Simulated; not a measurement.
# Sn8Rb2, a composed functional: a self-consistent calculation at fixed positions

Program: an electronic-structure code (development build), plane waves with its own PAW datasets. The cell is a known structure type with other elements put in, then strained and with its atoms displaced. It was generated, and needn't be a real material.

## Input

Lengths are in Å, energies in eV and positions fractional. Keys for the starting density, mixing and convergence are left out.

```yaml
crystal:
  lattice:
    - [0.029603, 5.278745, -0.067698]
    - [6.109995, -2.60505, 0.092518]
    - [-1.704744, 2.748298, -9.297807]
  atoms:
    - { symbol: Sn, position: [0.386054, 0.279833, 0.450267] }
    - { symbol: Sn, position: [0.604799, 0.766966, 0.587789] }
    - { symbol: Sn, position: [0.18457, 0.296542, 0.959441] }
    - { symbol: Sn, position: [0.865583, 0.699267, 0.041805] }
    - { symbol: Sn, position: [0.094234, 0.891708, 0.699841] }
    - { symbol: Sn, position: [0.851757, 0.078634, 0.330503] }
    - { symbol: Sn, position: [0.539272, 0.225915, 0.142189] }
    - { symbol: Sn, position: [0.514183, 0.795123, 0.856073] }
    - { symbol: Rb, position: [0.139681, 0.617922, 0.282917] }
    - { symbol: Rb, position: [0.80144, 0.307579, 0.755871] }
kpoints:
  mp_grid: { grid: [3, 2, 1], shift: [0, 0, 0] }
magnetization:
  spin_polarized: false
scf:
  occupations: { method: fermi_dirac }
hamiltonian:
  pseudopotentials: { kind: paw }
  xc: { exchange: pbesol, correlation: pbesol, exx: { coeff: 0.132 } }
basis:
  ecutwfc: 420
```

## Result

The hybrid ran on the mesh above. Its free energy and density were then corrected to a 4×3×2 mesh, by adding the change that a PBEsol run showed between the two meshes.

- Free energy: -54151.0132 eV per cell, -5415.1013 eV per atom (its zero depends on the PAW datasets)
- Valence electrons: 130
- k-points at the start of the run: 4
- Spin: not polarised

Electrons near each atom are the smooth valence density's integral over a sphere (radii in Å: Sn 1.40, Rb 1.40). The spheres may overlap, only waves up to 11 Å⁻¹ are summed, and the values aren't ionic charges.

| Atom | Electrons |
|---|---|
| Sn 1 | 12.21 |
| Sn 2 | 12.40 |
| Sn 3 | 12.16 |
| Sn 4 | 12.12 |
| Sn 5 | 12.26 |
| Sn 6 | 12.15 |
| Sn 7 | 12.18 |
| Sn 8 | 12.33 |
| Rb 9 | 7.51 |
| Rb 10 | 7.55 |

Long-wave Fourier components of the smooth valence density, as its integral over the cell times exp(-iG·r), in electrons:

| h k l | d, Å | Re | Im |
|---|---|---|---|
| 0 0 1 | 9.245 | 6.22 | 3.99 |
| 0 1 0 | 6.011 | 9.05 | -0.31 |
| 0 1 -1 | 5.550 | 13.0 | -4.97 |
| 1 -1 1 | 4.768 | -11.4 | -1.49 |
| 1 0 0 | 4.764 | -5.20 | 5.14 |
| 0 1 1 | 4.648 | -30.1 | 4.25 |
| 1 0 1 | 4.640 | 9.36 | -1.63 |
| 0 0 2 | 4.622 | 1.29 | 2.20 |
| 1 -1 0 | 4.540 | 13.9 | 1.75 |
| 0 1 -2 | 4.061 | -24.3 | -5.06 |
| 1 -1 2 | 3.988 | -0.74 | -1.45 |
| 1 0 -1 | 3.921 | 2.59 | 2.20 |
| 1 0 2 | 3.720 | -0.61 | -3.02 |
| 1 -1 -1 | 3.617 | 2.22 | -8.44 |

This state isn't known to be the ground state.
